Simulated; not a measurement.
# F6Se2Sn6N2, r2SCAN: a self-consistent calculation at fixed positions

Program: an electronic-structure code (development build), plane waves with its own PAW datasets. The cell is a known structure type with other elements put in, at an estimated volume. It was generated, and needn't be a real material.

## Input

Lengths are in Å, energies in eV and positions fractional. Keys for the starting density, mixing and convergence are left out.

```yaml
crystal:
  lattice:
    - [4.533523, 2.617432, 4.061708]
    - [-4.533523, 2.617432, 4.061708]
    - [0.0, -5.234863, 4.061708]
  atoms:
    - { symbol: F, position: [0.1848, 0.1373, 0.8483] }
    - { symbol: F, position: [0.8483, 0.1848, 0.1373] }
    - { symbol: F, position: [0.1373, 0.8483, 0.1848] }
    - { symbol: F, position: [0.3483, 0.6373, 0.6848] }
    - { symbol: F, position: [0.6373, 0.6848, 0.3483] }
    - { symbol: F, position: [0.6848, 0.3483, 0.6373] }
    - { symbol: Se, position: [0.0, 0.0, 0.0] }
    - { symbol: Se, position: [0.5, 0.5, 0.5] }
    - { symbol: Sn, position: [0.9859, 0.8343, 0.5198] }
    - { symbol: Sn, position: [0.5198, 0.9859, 0.8343] }
    - { symbol: Sn, position: [0.8343, 0.5198, 0.9859] }
    - { symbol: Sn, position: [0.0198, 0.3343, 0.4859] }
    - { symbol: Sn, position: [0.3343, 0.4859, 0.0198] }
    - { symbol: Sn, position: [0.4859, 0.0198, 0.3343] }
    - { symbol: "N", position: [0.8523, 0.8523, 0.8523] }
    - { symbol: "N", position: [0.3523, 0.3523, 0.3523] }
kpoints:
  mp_grid: { grid: [3, 3, 3], shift: [0.0, 0.0, 0.0] }
magnetization:
  spin_polarized: false
scf:
  occupations: { method: fermi_dirac }
  lower_state_search: "off"
hamiltonian:
  pseudopotentials: { kind: paw }
  xc: r2scan
basis:
  ecutwfc: 500
```

## Result

- Free energy: -52799.3579 eV per cell, -3299.9599 eV per atom (its zero depends on the PAW datasets)
- Energy extrapolated to zero smearing: -52799.2654 eV per cell
- Valence electrons: 168
- k-points at the start of the run: 6
- Spin: not polarised

Electrons near each atom are the smooth valence density's integral over a sphere (radii in Å: F 0.96, Se 1.40, Sn 1.40, N 1.02). The spheres may overlap, only waves up to 11 Å⁻¹ are summed, and the values aren't ionic charges.

| Atom | Electrons |
|---|---|
| F 1 | 6.80 |
| F 2 | 6.80 |
| F 3 | 6.80 |
| F 4 | 6.80 |
| F 5 | 6.80 |
| F 6 | 6.80 |
| Se 7 | 16.50 |
| Se 8 | 16.50 |
| Sn 9 | 12.07 |
| Sn 10 | 12.07 |
| Sn 11 | 12.07 |
| Sn 12 | 12.07 |
| Sn 13 | 12.07 |
| Sn 14 | 12.07 |
| N 15 | 4.93 |
| N 16 | 4.93 |

Long-wave Fourier components of the smooth valence density, as its integral over the cell times exp(-iG·r), in electrons:

| h k l | d, Å | Re | Im |
|---|---|---|---|
| 0 1 1 | 4.814 | 17.5 | -1.33 |
| 1 0 1 | 4.814 | 17.5 | -1.33 |
| 1 1 0 | 4.814 | 17.5 | -1.33 |
| 0 1 -1 | 4.534 | 19.9 | 0.00 |
| 1 0 -1 | 4.534 | 19.9 | 0.00 |
| 1 -1 0 | 4.534 | 19.9 | 0.00 |
| 0 0 2 | 3.300 | 33.3 | 12.2 |
| 0 2 0 | 3.300 | 33.3 | 12.2 |
| 2 0 0 | 3.300 | 33.3 | 12.2 |
| 0 1 2 | 3.025 | -24.8 | 11.1 |
| 1 0 2 | 3.025 | 24.8 | -11.1 |
| 0 2 1 | 3.025 | 24.8 | -11.1 |
| 1 2 0 | 3.025 | -24.8 | 11.1 |
| 2 0 1 | 3.025 | -24.8 | 11.1 |

This state isn't known to be the ground state.
